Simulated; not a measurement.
# Mn6Ge6Zr, PBE: a self-consistent calculation at fixed positions

Program: an electronic-structure code (development build), plane waves with its own PAW datasets. The cell is disordered. It was generated, and needn't be a real material.

## Input

Lengths are in Å, energies in eV and positions fractional. Keys for the starting density, mixing and convergence are left out.

```yaml
crystal:
  lattice:
    - [5.716458, 0.444313, -1.22554]
    - [-0.005903, 5.813839, 0.019248]
    - [-0.590781, -0.740003, 6.143252]
  atoms:
    - { symbol: Mn, position: [0.505319, 0.332046, 0.60731] }
    - { symbol: Mn, position: [0.303292, 0.802193, 0.829866] }
    - { symbol: Mn, position: [0.763609, 0.788528, 0.035154] }
    - { symbol: Mn, position: [0.096515, 0.585022, 0.447906] }
    - { symbol: Mn, position: [0.133529, 0.035825, 0.152749] }
    - { symbol: Mn, position: [0.161696, 0.310367, 0.762892] }
    - { symbol: Ge, position: [0.838749, 0.597189, 0.695832] }
    - { symbol: Ge, position: [0.567567, 0.973414, 0.316255] }
    - { symbol: Zr, position: [0.608355, 0.508059, 0.265516] }
    - { symbol: Ge, position: [0.752978, 0.989438, 0.709567] }
    - { symbol: Ge, position: [0.854172, 0.332172, 0.953152] }
    - { symbol: Ge, position: [0.151972, 0.604433, 0.078044] }
    - { symbol: Ge, position: [0.535854, 0.140822, 0.978826] }
kpoints:
  mp_grid: { grid: [3, 3, 3], shift: [0.5, 0.5, 0.5] }
magnetization:
  spin_polarized: false
scf:
  occupations: { method: fermi_dirac }
  lower_state_search: "off"
hamiltonian:
  pseudopotentials: { kind: paw }
  xc: pbe
basis:
  ecutwfc: 420
```

## Result

- Free energy: -53336.5217 eV per cell, -4102.8094 eV per atom (its zero depends on the PAW datasets)
- Energy extrapolated to zero smearing: -53336.2051 eV per cell
- Valence electrons: 186
- k-points at the start of the run: 14
- Spin: not polarised

Electrons near each atom are the smooth valence density's integral over a sphere (radii in Å: Mn 1.40, Ge 1.40, Zr 1.40). The spheres may overlap, only waves up to 11 Å⁻¹ are summed, and the values aren't ionic charges.

| Atom | Electrons |
|---|---|
| Mn 1 | 14.74 |
| Mn 2 | 14.48 |
| Mn 3 | 15.11 |
| Mn 4 | 14.50 |
| Mn 5 | 14.42 |
| Mn 6 | 14.72 |
| Ge 7 | 13.75 |
| Ge 8 | 13.33 |
| Zr 9 | 10.37 |
| Ge 10 | 13.51 |
| Ge 11 | 13.80 |
| Ge 12 | 13.62 |
| Ge 13 | 13.74 |

Long-wave Fourier components of the smooth valence density, as the integral over the cell of the density times exp(-iG·r), in electrons:

| h k l | d, Å | Re | Im |
|---|---|---|---|
| 0 0 1 | 5.885 | 27.2 | 17.4 |
| 0 1 0 | 5.770 | -5.87 | 3.15 |
| 1 0 0 | 5.573 | 1.02 | 8.55 |
| 1 0 -1 | 4.844 | 13.6 | -3.40 |
| 0 1 -1 | 4.338 | 3.65 | 10.4 |
| 1 1 0 | 4.093 | -22.7 | 20.4 |
| 1 1 -1 | 3.942 | 6.99 | -10.4 |
| 0 1 1 | 3.932 | 28.6 | -6.33 |
| 1 -1 0 | 3.929 | -21.1 | -5.51 |
| 1 0 1 | 3.546 | 3.26 | 4.49 |
| 1 -1 -1 | 3.515 | -1.80 | 4.58 |
| 1 -1 1 | 3.067 | -10.1 | 0.81 |
| 1 0 -2 | 3.004 | -1.07 | 12.4 |
| 1 1 1 | 2.978 | -0.89 | -18.7 |

This state isn't known to be the ground state. Spin polarisation was switched off, and a magnetic state may lie much lower.
